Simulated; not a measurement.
# Cu4Ge2Cd2S8, r2SCAN: a self-consistent calculation at fixed positions

Program: an electronic-structure code (development build), plane waves with its own PAW datasets. The cell is a known structure type with other elements put in, then strained and with its atoms displaced. It was generated, and needn't be a real material. It carries a charge of +1 e.

## Input

Lengths are in Å, energies in eV and positions fractional. Keys for the starting density, mixing and convergence are left out.

```yaml
crystal:
  lattice:
    - [7.719319, -0.087056, -0.204574]
    - [-0.074221, 6.437933, -0.018178]
    - [-0.167138, -0.01742, 6.140836]
  atoms:
    - { symbol: Cu, position: [0.228421, 0.178248, 0.487183] }
    - { symbol: Cu, position: [0.238586, 0.791862, 0.982824] }
    - { symbol: Cu, position: [0.752752, 0.189247, 0.53559] }
    - { symbol: Cu, position: [0.75822, 0.85129, 0.030314] }
    - { symbol: Ge, position: [0.986261, 0.330714, 0.046676] }
    - { symbol: Ge, position: [0.480835, 0.655347, 0.525087] }
    - { symbol: Cd, position: [0.001209, 0.626032, 0.490786] }
    - { symbol: Cd, position: [0.488921, 0.344952, 0.001374] }
    - { symbol: S, position: [0.233204, 0.154961, 0.120688] }
    - { symbol: S, position: [0.262778, 0.86172, 0.625193] }
    - { symbol: S, position: [0.781773, 0.151402, 0.13695] }
    - { symbol: S, position: [0.718982, 0.829788, 0.628127] }
    - { symbol: S, position: [0.981451, 0.306762, 0.644952] }
    - { symbol: S, position: [0.525164, 0.666957, 0.135433] }
    - { symbol: S, position: [0.016406, 0.647455, 0.12353] }
    - { symbol: S, position: [0.529826, 0.373688, 0.613373] }
kpoints:
  mp_grid: { grid: [3, 3, 3], shift: [0.5, 0.5, 0.5] }
magnetization:
  spin_polarized: false
scf:
  occupations: { method: fermi_dirac, width: 0.0945 }
  lower_state_search: "off"
hamiltonian:
  pseudopotentials: { kind: paw }
  xc: r2scan
total_charge: 1
basis:
  ecutwfc: 500
```

## Result

- Free energy: -58926.4616 eV per cell, -3682.9038 eV per atom (its zero depends on the PAW datasets)
- Energy extrapolated to zero smearing: -58926.3624 eV per cell
- Valence electrons: 191
- k-points at the start of the run: 14
- Spin: not polarised

Electrons near each atom are the smooth valence density's integral over a sphere (radii in Å: Cu 1.40, Ge 1.40, Cd 1.40, S 1.32). The spheres may overlap, only waves up to 11 Å⁻¹ are summed, and the values aren't ionic charges.

| Atom | Electrons |
|---|---|
| Cu 1 | 18.61 |
| Cu 2 | 18.65 |
| Cu 3 | 19.02 |
| Cu 4 | 18.84 |
| Ge 5 | 13.54 |
| Ge 6 | 13.59 |
| Cd 7 | 18.97 |
| Cd 8 | 18.96 |
| S 9 | 5.45 |
| S 10 | 5.44 |
| S 11 | 5.77 |
| S 12 | 5.41 |
| S 13 | 5.74 |
| S 14 | 5.51 |
| S 15 | 5.74 |
| S 16 | 5.80 |

Long-wave Fourier components of the smooth valence density, as the integral over the cell of the density times exp(-iG·r), in electrons:

| h k l | d, Å | Re | Im |
|---|---|---|---|
| 1 0 0 | 7.709 | 5.32 | 0.08 |
| 0 1 0 | 6.437 | -5.77 | -3.56 |
| 0 0 1 | 6.134 | -0.38 | -1.88 |
| 1 -1 0 | 4.998 | -3.13 | 2.08 |
| 1 0 -1 | 4.931 | -8.75 | 7.41 |
| 1 1 0 | 4.886 | 6.32 | 6.24 |
| 1 0 1 | 4.679 | -8.87 | -6.80 |
| 0 1 -1 | 4.455 | 4.49 | 14.1 |
| 0 1 1 | 4.426 | 3.42 | 15.9 |
| 1 -1 -1 | 3.932 | 6.10 | 6.90 |
| 1 1 -1 | 3.897 | 7.00 | 0.44 |
| 2 0 0 | 3.855 | -11.3 | -0.58 |
| 1 -1 1 | 3.819 | 8.24 | -5.14 |
| 1 1 1 | 3.751 | 9.00 | 23.4 |

This state isn't known to be the ground state.
